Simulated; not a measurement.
# NaBiCs2Ni6, r2SCAN: a self-consistent calculation at fixed positions

Program: an electronic-structure code (development build), plane waves with its own PAW datasets. The cell is a known structure type with other elements put in, at an estimated volume. It was generated, and needn't be a real material.

## Input

Lengths are in Å, energies in eV and positions fractional. Keys for the starting density, mixing and convergence are left out.

```yaml
crystal:
  lattice:
    - [0.0, 4.833427, 4.833427]
    - [4.833427, 0.0, 4.833427]
    - [4.833427, 4.833427, 0.0]
  atoms:
    - { symbol: Na, position: [0.0, 0.0, 0.0] }
    - { symbol: Bi, position: [0.5, 0.5, 0.5] }
    - { symbol: Cs, position: [0.25, 0.25, 0.25] }
    - { symbol: Cs, position: [0.75, 0.75, 0.75] }
    - { symbol: Ni, position: [0.7477, 0.2523, 0.2523] }
    - { symbol: Ni, position: [0.2523, 0.7477, 0.2523] }
    - { symbol: Ni, position: [0.2523, 0.7477, 0.7477] }
    - { symbol: Ni, position: [0.7477, 0.2523, 0.7477] }
    - { symbol: Ni, position: [0.2523, 0.2523, 0.7477] }
    - { symbol: Ni, position: [0.7477, 0.7477, 0.2523] }
kpoints:
  mp_grid: { grid: [3, 3, 3], shift: [0.0, 0.0, 0.0] }
magnetization:
  spin_polarized: false
scf:
  occupations: { method: fermi_dirac }
  lower_state_search: "off"
hamiltonian:
  pseudopotentials: { kind: paw }
  xc: r2scan
basis:
  ecutwfc: 500
```

## Result

- Free energy: -60330.2963 eV per cell, -6033.0296 eV per atom (its zero depends on the PAW datasets)
- Energy extrapolated to zero smearing: -60330.1097 eV per cell
- Valence electrons: 150
- k-points at the start of the run: 4
- Spin: not polarised

Electrons near each atom are the smooth valence density's integral over a sphere (radii in Å: Na 1.40, Bi 1.40, Cs 1.40, Ni 1.38). The spheres may overlap, only waves up to 11 Å⁻¹ are summed, and the values aren't ionic charges.

| Atom | Electrons |
|---|---|
| Na 1 | 8.84 |
| Bi 2 | 13.41 |
| Cs 3 | 6.67 |
| Cs 4 | 6.67 |
| Ni 5 | 17.32 |
| Ni 6 | 17.32 |
| Ni 7 | 17.32 |
| Ni 8 | 17.32 |
| Ni 9 | 17.32 |
| Ni 10 | 17.32 |

Long-wave Fourier components of the smooth valence density, as its integral over the cell times exp(-iG·r), in electrons:

| h k l | d, Å | Re | Im |
|---|---|---|---|
| 0 0 1 | 5.581 | -5.60 | 0.00 |
| 0 1 0 | 5.581 | -5.60 | 0.00 |
| 1 0 0 | 5.581 | -5.60 | 0.00 |
| 1 1 1 | 5.581 | -5.60 | 0.00 |
| 0 1 1 | 4.833 | 39.9 | 0.00 |
| 1 0 1 | 4.833 | 39.9 | 0.00 |
| 1 1 0 | 4.833 | 39.9 | 0.00 |
| 0 1 -1 | 3.418 | -5.42 | 0.00 |
| 1 0 -1 | 3.418 | -5.42 | 0.00 |
| 1 1 2 | 3.418 | -5.42 | 0.00 |
| 1 2 1 | 3.418 | -5.42 | 0.00 |
| 1 -1 0 | 3.418 | -5.42 | 0.00 |
| 2 1 1 | 3.418 | -5.42 | 0.00 |
| 0 1 2 | 2.915 | -0.69 | 0.00 |

This state isn't known to be the ground state.
